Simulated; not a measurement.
# Rh2I2, PBE with spin-orbit coupling: a self-consistent calculation at fixed positions

Program: an electronic-structure code (development build), plane waves with its own PAW datasets. The cell is a known structure type with other elements put in, at an estimated volume. It was generated, and needn't be a real material.

## Input

Lengths are in Å, energies in eV and positions fractional. Keys for the starting density, mixing and convergence are left out.

```yaml
crystal:
  lattice:
    - [4.265399, 0.0, 0.0]
    - [2.1327, -6.029427, 0.0]
    - [0.0, 0.0, -4.890742]
  atoms:
    - { symbol: Rh, position: [0.392, 0.216, 0.75] }
    - { symbol: Rh, position: [0.608, 0.784, 0.25] }
    - { symbol: I, position: [0.133, 0.734, 0.75] }
    - { symbol: I, position: [0.867, 0.266, 0.25] }
kpoints:
  mp_grid: { grid: [5, 3, 4], shift: [0.0, 0.0, 0.0] }
magnetization:
  noncollinear: true
  spin_orbit: true
scf:
  occupations: { method: methfessel_paxton, width: 0.0444 }
hamiltonian:
  pseudopotentials: { kind: paw_fr }
  xc: pbe
basis:
  ecutwfc: 420
```

## Result

- Free energy: -27836.9496 eV per cell, -6959.2374 eV per atom (its zero depends on the PAW datasets)
- Energy extrapolated to zero smearing: -27836.9497 eV per cell
- Valence electrons: 68
- k-points at the start of the run: 24
- Spin: spinor wavefunctions, with every site's spin moment under 0.01 μB

Electrons near each atom are the smooth valence density's integral over a sphere (radii in Å: Rh 1.40, I 1.40). The spheres may overlap, only waves up to 11 Å⁻¹ are summed, and the values aren't ionic charges.

| Atom | Electrons |
|---|---|
| Rh 1 | 15.66 |
| Rh 2 | 15.66 |
| I 3 | 14.90 |
| I 4 | 14.90 |

Long-wave Fourier components of the smooth valence density, as its integral over the cell times exp(-iG·r), in electrons:

| h k l | d, Å | Re | Im |
|---|---|---|---|
| 0 1 0 | 6.029 | 3.40 | 0.00 |
| 1 1 0 | 4.021 | -3.56 | 0.00 |
| 1 0 0 | 4.021 | -3.56 | 0.00 |
| 0 1 1 | 3.798 | 0.77 | 0.00 |
| 0 1 -1 | 3.798 | -0.77 | 0.00 |
| 1 0 1 | 3.106 | 29.1 | 0.00 |
| 1 0 -1 | 3.106 | -29.1 | 0.00 |
| 1 1 1 | 3.106 | -29.1 | 0.00 |
| 1 1 -1 | 3.106 | 29.1 | 0.00 |
| 0 2 0 | 3.015 | -39.3 | 0.00 |
| 1 2 0 | 2.925 | -6.41 | 0.00 |
| 1 -1 0 | 2.925 | -6.40 | 0.00 |
| 0 2 1 | 2.566 | 11.1 | 0.00 |
| 0 2 -1 | 2.566 | -11.1 | 0.00 |

A later search on this cell and these settings reached a state 48 meV per atom lower, so the state above isn't the ground state.
